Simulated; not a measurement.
# C4La2Si4, PBE: a self-consistent calculation at fixed positions

Program: an electronic-structure code (development build), plane waves with its own PAW datasets. The cell is a known structure type with other elements put in, then strained and with its atoms displaced. It was generated, and needn't be a real material.

## Input

Lengths are in Å, energies in eV and positions fractional. Keys for the starting density, mixing and convergence are left out.

```yaml
crystal:
  lattice:
    - [4.171764, -0.153331, 0.020554]
    - [-0.153331, 4.157394, 0.047798]
    - [0.042613, 0.099099, 8.635598]
  atoms:
    - { symbol: C, position: [0.216438, 0.544186, 0.241757] }
    - { symbol: C, position: [0.495026, 0.822026, 0.739389] }
    - { symbol: C, position: [0.862318, 0.507434, 0.237602] }
    - { symbol: C, position: [0.518879, 0.184412, 0.756554] }
    - { symbol: La, position: [0.022125, 0.009721, 0.013044] }
    - { symbol: La, position: [0.004319, 0.996642, 0.499939] }
    - { symbol: Si, position: [0.501911, 0.225513, 0.251073] }
    - { symbol: Si, position: [0.290288, 0.538268, 0.760295] }
    - { symbol: Si, position: [0.51301, 0.788888, 0.239875] }
    - { symbol: Si, position: [0.797964, 0.495467, 0.729546] }
kpoints:
  mp_grid: { grid: [4, 4, 2], shift: [0.5, 0.5, 0.0] }
magnetization:
  spin_polarized: false
scf:
  occupations: { method: methfessel_paxton, width: 0.04 }
  lower_state_search: "off"
hamiltonian:
  pseudopotentials: { kind: paw }
  xc: pbe
basis:
  ecutwfc: 420
```

## Result

- Free energy: -16037.5468 eV per cell, -1603.7547 eV per atom (its zero depends on the PAW datasets)
- Energy extrapolated to zero smearing: -16037.5470 eV per cell
- Valence electrons: 54
- k-points at the start of the run: 16
- Spin: not polarised

Electrons near each atom are the smooth valence density's integral over a sphere (radii in Å: C 1.06, La 1.40, Si 1.40). The spheres may overlap, only waves up to 11 Å⁻¹ are summed, and the values aren't ionic charges.

| Atom | Electrons |
|---|---|
| C 1 | 4.52 |
| C 2 | 4.57 |
| C 3 | 4.17 |
| C 4 | 4.32 |
| La 5 | 8.28 |
| La 6 | 8.27 |
| Si 7 | 4.84 |
| Si 8 | 5.71 |
| Si 9 | 5.40 |
| Si 10 | 4.83 |

Long-wave Fourier components of the smooth valence density, as its integral over the cell times exp(-iG·r), in electrons:

| h k l | d, Å | Re | Im |
|---|---|---|---|
| 0 0 1 | 8.633 | 0.34 | -0.82 |
| 0 0 2 | 4.317 | -8.34 | -2.60 |
| 1 0 0 | 4.163 | 4.76 | -1.30 |
| 0 1 0 | 4.148 | 5.71 | 1.14 |
| 0 1 1 | 3.774 | 0.24 | 2.48 |
| 1 0 1 | 3.766 | -0.74 | -5.71 |
| 1 0 -1 | 3.734 | 0.66 | 3.88 |
| 0 1 -1 | 3.705 | -0.78 | -3.64 |
| 1 -1 0 | 3.053 | 2.21 | -0.14 |
| 0 1 2 | 3.027 | 13.1 | -1.20 |
| 1 0 2 | 3.013 | 13.4 | -1.11 |
| 1 0 -2 | 2.980 | 12.4 | 0.55 |
| 0 1 -2 | 2.956 | 11.2 | -1.16 |
| 1 -1 -1 | 2.887 | -0.20 | -0.09 |

This state isn't known to be the ground state.
